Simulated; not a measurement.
# IHg, r2SCAN: a self-consistent calculation at fixed positions

Program: an electronic-structure code (development build), plane waves with its own PAW datasets. The cell is a known structure type with other elements put in, at an estimated volume. It was generated, and needn't be a real material.

## Input

Lengths are in Å, energies in eV and positions fractional. Keys for the starting density, mixing and convergence are left out.

```yaml
crystal:
  lattice:
    - [0.0, 3.393658, 3.393658]
    - [3.393658, 0.0, 3.393658]
    - [3.393658, 3.393658, 0.0]
  atoms:
    - { symbol: I, position: [0.25, 0.25, 0.25] }
    - { symbol: Hg, position: [0.0, 0.0, 0.0] }
kpoints:
  mp_grid: { grid: [5, 5, 5], shift: [0.0, 0.0, 0.0] }
magnetization:
  spin_polarized: false
scf:
  occupations: { method: fermi_dirac, width: 0.011 }
  lower_state_search: "off"
hamiltonian:
  pseudopotentials: { kind: paw }
  xc: r2scan
basis:
  ecutwfc: 500
```

## Result

- Free energy: -21355.4892 eV per cell, -10677.7446 eV per atom (its zero depends on the PAW datasets)
- Energy extrapolated to zero smearing: -21355.4883 eV per cell
- Valence electrons: 37
- k-points at the start of the run: 10
- Spin: not polarised

Electrons near each atom are the smooth valence density's integral over a sphere (radii in Å: I 1.40, Hg 1.40). The spheres may overlap, only waves up to 11 Å⁻¹ are summed, and the values aren't ionic charges.

| Atom | Electrons |
|---|---|
| I 1 | 15.07 |
| Hg 2 | 18.58 |

Long-wave Fourier components of the smooth valence density, as the integral over the cell of the density times exp(-iG·r), in electrons:

| h k l | d, Å | Re | Im |
|---|---|---|---|
| 0 0 1 | 3.919 | 15.0 | -12.2 |
| 0 1 0 | 3.919 | 15.0 | -12.2 |
| 1 0 0 | 3.919 | 15.0 | -12.2 |
| 1 1 1 | 3.919 | 15.0 | 12.2 |
| 0 1 1 | 3.394 | 2.62 | 0.00 |
| 1 0 1 | 3.394 | 2.62 | 0.00 |
| 1 1 0 | 3.394 | 2.62 | 0.00 |
| 0 1 -1 | 2.400 | 18.1 | 0.00 |
| 1 0 -1 | 2.400 | 18.1 | 0.00 |
| 1 1 2 | 2.400 | 18.1 | 0.00 |
| 1 2 1 | 2.400 | 18.1 | 0.00 |
| 1 -1 0 | 2.400 | 18.1 | 0.00 |
| 2 1 1 | 2.400 | 18.1 | 0.00 |
| 0 1 2 | 2.046 | 8.08 | 6.66 |

This state isn't known to be the ground state.
